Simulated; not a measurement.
# ZrAu, PBE: a self-consistent calculation at fixed positions

Program: an electronic-structure code (development build), plane waves with its own PAW datasets. The cell is a crystal's, with a point defect. It was generated, and needn't be a real material.

## Input

Lengths are in Å, energies in eV and positions fractional. Keys for the starting density, mixing and convergence are left out.

```yaml
crystal:
  lattice:
    - [-0.038207, 3.326861, -0.039852]
    - [3.441808, -0.038207, -0.043105]
    - [1.77755, 1.71436, -5.974493]
  atoms:
    - { symbol: Zr, position: [0.315798, 0.37217, 0.308263] }
    - { symbol: Au, position: [0.972614, 0.070505, 0.936833] }
kpoints:
  mp_grid: { grid: [6, 6, 3], shift: [0.5, 0.5, 0.0] }
magnetization:
  spin_polarized: false
scf:
  occupations: { method: fermi_dirac, width: 0.015 }
  lower_state_search: "off"
hamiltonian:
  pseudopotentials: { kind: paw }
  xc: pbe
basis:
  ecutwfc: 420
```

## Result

- Free energy: -17331.5963 eV per cell, -8665.7981 eV per atom (its zero depends on the PAW datasets)
- Energy extrapolated to zero smearing: -17331.5953 eV per cell
- Valence electrons: 31
- k-points at the start of the run: 54
- Spin: not polarised

Electrons near each atom are the smooth valence density's integral over a sphere (radii in Å: Zr 1.40, Au 1.40). The spheres may overlap, only waves up to 11 Å⁻¹ are summed, and the values aren't ionic charges.

| Atom | Electrons |
|---|---|
| Zr 1 | 9.70 |
| Au 2 | 17.61 |

Long-wave Fourier components of the smooth valence density, as its integral over the cell times exp(-iG·r), in electrons:

| h k l | d, Å | Re | Im |
|---|---|---|---|
| 0 0 1 | 5.930 | 11.9 | -2.57 |
| 0 1 1 | 3.327 | 9.96 | 5.17 |
| 0 1 0 | 3.282 | 6.96 | -9.87 |
| 1 0 1 | 3.222 | 6.04 | 11.0 |
| 1 0 0 | 3.182 | 9.60 | -3.40 |
| 0 0 2 | 2.965 | 3.67 | 12.1 |
| 0 1 2 | 2.629 | 14.7 | 3.86 |
| 1 0 2 | 2.576 | 10.2 | 10.3 |
| 0 1 -1 | 2.563 | 11.2 | -9.30 |
| 1 0 -1 | 2.515 | 14.2 | -2.36 |
| 1 -1 0 | 2.419 | 11.7 | 6.87 |
| 1 1 1 | 2.364 | 13.1 | 1.24 |
| 1 -1 -1 | 2.240 | 5.65 | 4.71 |
| 1 -1 1 | 2.240 | 4.39 | 3.25 |

This state isn't known to be the ground state.
